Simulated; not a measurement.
# As4Te6, r2SCAN: a self-consistent calculation at fixed positions

Program: an electronic-structure code (development build), plane waves with its own PAW datasets. The cell matches entry 9017368 of the Crystallography Open Database, at 0.986 times its volume per atom.

## Input

Lengths are in Å, energies in eV and positions fractional. Keys for the starting density, mixing and convergence are left out.

```yaml
crystal:
  lattice:
    - [0.0, 4.001168, 0.0]
    - [7.145199, -2.000584, 0.0]
    - [0.877064, 0.0, -9.813755]
  atoms:
    - { symbol: As, position: [0.2026, 0.4052, 0.8592] }
    - { symbol: As, position: [0.7974, 0.5948, 0.1408] }
    - { symbol: As, position: [0.6133, 0.2266, 0.5594] }
    - { symbol: As, position: [0.3867, 0.7734, 0.4406] }
    - { symbol: Te, position: [0.0289, 0.0578, 0.7132] }
    - { symbol: Te, position: [0.9711, 0.9422, 0.2868] }
    - { symbol: Te, position: [0.7777, 0.5554, 0.661] }
    - { symbol: Te, position: [0.2223, 0.4446, 0.339] }
    - { symbol: Te, position: [0.3744, 0.7488, 0.9645] }
    - { symbol: Te, position: [0.6256, 0.2512, 0.0355] }
kpoints:
  mp_grid: { grid: [5, 3, 2], shift: [0.5, 0.0, 0.0] }
magnetization:
  spin_polarized: false
scf:
  occupations: { method: fermi_dirac }
  lower_state_search: "off"
hamiltonian:
  pseudopotentials: { kind: paw }
  xc: r2scan
basis:
  ecutwfc: 500
```

## Result

- Free energy: -61427.0907 eV per cell, -6142.7091 eV per atom (its zero depends on the PAW datasets)
- Energy extrapolated to zero smearing: -61427.0877 eV per cell
- Valence electrons: 156
- k-points at the start of the run: 16
- Spin: not polarised

Electrons near each atom are the smooth valence density's integral over a sphere (radii in Å: As 1.40, Te 1.40). The spheres may overlap, only waves up to 11 Å⁻¹ are summed, and the values aren't ionic charges.

| Atom | Electrons |
|---|---|
| As 1 | 13.85 |
| As 2 | 13.85 |
| As 3 | 13.86 |
| As 4 | 13.86 |
| Te 5 | 14.05 |
| Te 6 | 14.05 |
| Te 7 | 14.08 |
| Te 8 | 14.08 |
| Te 9 | 14.06 |
| Te 10 | 14.06 |

Long-wave Fourier components of the smooth valence density, as its integral over the cell times exp(-iG·r), in electrons:

| h k l | d, Å | Re | Im |
|---|---|---|---|
| 0 0 1 | 9.814 | -2.02 | 0.00 |
| 0 1 0 | 7.117 | -19.1 | 0.00 |
| 0 1 1 | 6.022 | 6.63 | 0.00 |
| 0 1 -1 | 5.532 | -26.1 | 0.00 |
| 0 0 2 | 4.907 | 2.58 | 0.00 |
| 0 1 2 | 4.219 | -13.2 | 0.00 |
| 0 1 -2 | 3.881 | 5.64 | 0.00 |
| 1 0 0 | 3.852 | -0.41 | 0.00 |
| 1 -1 0 | 3.852 | -0.41 | 0.00 |
| 1 0 1 | 3.615 | -1.55 | 0.00 |
| 1 -1 -1 | 3.615 | -1.55 | 0.00 |
| 0 2 0 | 3.558 | -1.95 | 0.00 |
| 1 0 -1 | 3.557 | -2.21 | 0.00 |
| 1 -1 1 | 3.557 | -2.21 | 0.00 |

This state isn't known to be the ground state.
